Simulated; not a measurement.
# Nb4Hf6Ga6, PBE: a self-consistent calculation at fixed positions

Program: an electronic-structure code (development build), plane waves with its own PAW datasets. The cell is disordered. It was generated, and needn't be a real material.

## Input

Lengths are in Å, energies in eV and positions fractional. Keys for the starting density, mixing and convergence are left out.

```yaml
crystal:
  lattice:
    - [6.348376, 0.521273, 0.900621]
    - [2.049049, 7.810785, -0.570237]
    - [0.626146, -0.266704, 6.663668]
  atoms:
    - { symbol: Nb, position: [0.996055, 0.508968, 0.696379] }
    - { symbol: Nb, position: [0.04183, 0.800092, 0.501069] }
    - { symbol: Nb, position: [0.172977, 0.311745, 0.003407] }
    - { symbol: Nb, position: [0.464757, 0.846454, 0.5642] }
    - { symbol: Hf, position: [0.794081, 0.643544, 0.176109] }
    - { symbol: Hf, position: [0.391709, 0.540973, 0.159681] }
    - { symbol: Hf, position: [0.214539, 0.009144, 0.218566] }
    - { symbol: Hf, position: [0.821921, 0.339956, 0.403097] }
    - { symbol: Hf, position: [0.672261, 0.032971, 0.186778] }
    - { symbol: Hf, position: [0.122116, 0.77624, 0.910229] }
    - { symbol: Ga, position: [0.540787, 0.765783, 0.915952] }
    - { symbol: Ga, position: [0.669665, 0.988796, 0.786191] }
    - { symbol: Ga, position: [0.927229, 0.157728, 0.796179] }
    - { symbol: Ga, position: [0.389892, 0.548034, 0.56771] }
    - { symbol: Ga, position: [0.293183, 0.189094, 0.605347] }
    - { symbol: Ga, position: [0.553127, 0.287562, 0.740472] }
kpoints:
  mp_grid: { grid: [3, 3, 3], shift: [0.5, 0.0, 0.5] }
magnetization:
  spin_polarized: false
scf:
  occupations: { method: fermi_dirac }
  lower_state_search: "off"
hamiltonian:
  pseudopotentials: { kind: paw }
  xc: pbe
basis:
  ecutwfc: 420
```

## Result

- Free energy: -135229.4646 eV per cell, -8451.8415 eV per atom (its zero depends on the PAW datasets)
- Energy extrapolated to zero smearing: -135229.2008 eV per cell
- Valence electrons: 286
- k-points at the start of the run: 14
- Spin: not polarised

Electrons near each atom are the smooth valence density's integral over a sphere (radii in Å: Nb 1.40, Hf 1.40, Ga 1.40). The spheres may overlap, only waves up to 11 Å⁻¹ are summed, and the values aren't ionic charges.

| Atom | Electrons |
|---|---|
| Nb 1 | 11.40 |
| Nb 2 | 11.41 |
| Nb 3 | 11.43 |
| Nb 4 | 11.42 |
| Hf 5 | 24.12 |
| Hf 6 | 23.96 |
| Hf 7 | 24.06 |
| Hf 8 | 24.06 |
| Hf 9 | 23.92 |
| Hf 10 | 24.21 |
| Ga 11 | 12.52 |
| Ga 12 | 12.54 |
| Ga 13 | 12.15 |
| Ga 14 | 12.55 |
| Ga 15 | 12.45 |
| Ga 16 | 12.50 |

Long-wave Fourier components of the smooth valence density, as its integral over the cell times exp(-iG·r), in electrons:

| h k l | d, Å | Re | Im |
|---|---|---|---|
| 0 1 0 | 7.562 | 4.67 | 16.1 |
| 0 0 1 | 6.426 | 18.9 | -18.9 |
| 1 0 0 | 5.872 | -4.46 | -0.83 |
| 1 1 0 | 5.696 | 13.1 | -1.62 |
| 0 1 -1 | 5.370 | 3.89 | 25.9 |
| 1 0 1 | 5.071 | 14.3 | -2.00 |
| 1 1 1 | 4.577 | -30.4 | 18.5 |
| 0 1 1 | 4.530 | 17.4 | 31.5 |
| 1 -1 0 | 4.011 | -13.0 | 2.28 |
| 1 1 -1 | 4.005 | 17.9 | 16.3 |
| 1 -1 1 | 3.921 | 4.69 | -2.35 |
| 1 0 -1 | 3.848 | -13.0 | -10.4 |
| 1 2 0 | 3.846 | -24.8 | 6.16 |
| 0 2 0 | 3.781 | 3.67 | -11.0 |

This state isn't known to be the ground state.
